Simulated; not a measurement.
# ErB12, RPBE: a self-consistent calculation at fixed positions

Program: an electronic-structure code (development build), plane waves with its own PAW datasets. The cell is a known structure type with other elements put in, then strained and with its atoms displaced. It was generated, and needn't be a real material.

## Input

Lengths are in Å, energies in eV and positions fractional. Keys for the starting density, mixing and convergence are left out.

```yaml
crystal:
  lattice:
    - [-0.030472, 3.660408, 3.738945]
    - [3.676486, 0.038193, 3.670279]
    - [3.779604, 3.69486, -0.064925]
  atoms:
    - { symbol: Er, position: [0.957537, 0.988869, 0.062991] }
    - { symbol: B, position: [0.842741, 0.494255, 0.490085] }
    - { symbol: B, position: [0.816942, 0.535781, 0.14502] }
    - { symbol: B, position: [0.490496, 0.851528, 0.156198] }
    - { symbol: B, position: [0.519335, 0.804222, 0.505512] }
    - { symbol: B, position: [0.167316, 0.511118, 0.489476] }
    - { symbol: B, position: [0.478057, 0.171454, 0.508683] }
    - { symbol: B, position: [0.503624, 0.144259, 0.882028] }
    - { symbol: B, position: [0.151809, 0.499057, 0.848342] }
    - { symbol: B, position: [0.157892, 0.842045, 0.502678] }
    - { symbol: B, position: [0.48583, 0.462426, 0.873563] }
    - { symbol: B, position: [0.492373, 0.508226, 0.182513] }
    - { symbol: B, position: [0.815004, 0.170735, 0.531246] }
kpoints:
  mp_grid: { grid: [4, 4, 4], shift: [0.5, 0.5, 0.0] }
magnetization:
  spin_polarized: false
scf:
  occupations: { method: fermi_dirac }
  lower_state_search: "off"
hamiltonian:
  pseudopotentials: { kind: paw }
  xc: rpbe
basis:
  ecutwfc: 420
```

## Result

- Free energy: -13982.1420 eV per cell, -1075.5494 eV per atom (its zero depends on the PAW datasets)
- Energy extrapolated to zero smearing: -13981.9125 eV per cell
- Valence electrons: 58
- k-points at the start of the run: 32
- Spin: not polarised

Electrons near each atom are the smooth valence density's integral over a sphere (radii in Å: Er 1.40, B 1.15). The spheres may overlap, only waves up to 11 Å⁻¹ are summed, and the values aren't ionic charges.

| Atom | Electrons |
|---|---|
| Er 1 | 20.27 |
| B 2 | 3.58 |
| B 3 | 3.53 |
| B 4 | 3.84 |
| B 5 | 3.43 |
| B 6 | 3.62 |
| B 7 | 3.34 |
| B 8 | 3.78 |
| B 9 | 3.39 |
| B 10 | 3.41 |
| B 11 | 3.45 |
| B 12 | 3.65 |
| B 13 | 3.42 |

Long-wave Fourier components of the smooth valence density, as its integral over the cell times exp(-iG·r), in electrons:

| h k l | d, Å | Re | Im |
|---|---|---|---|
| 0 0 1 | 4.363 | 11.3 | -7.20 |
| 1 0 0 | 4.309 | 10.7 | 4.58 |
| 1 1 1 | 4.265 | 11.0 | -0.36 |
| 0 1 0 | 4.206 | 11.5 | 1.45 |
| 0 1 1 | 3.741 | 16.5 | -5.02 |
| 1 1 0 | 3.735 | 14.7 | 6.11 |
| 1 0 1 | 3.658 | 14.8 | -1.35 |
| 1 0 -1 | 2.692 | 6.91 | 7.74 |
| 1 1 2 | 2.642 | 7.65 | -5.81 |
| 2 1 1 | 2.615 | 9.49 | 2.31 |
| 0 1 -1 | 2.611 | 8.34 | 5.20 |
| 1 2 1 | 2.597 | 10.2 | -0.02 |
| 1 -1 0 | 2.590 | 9.70 | 2.23 |
| 0 1 2 | 2.285 | 10.9 | -8.62 |

This state isn't known to be the ground state.
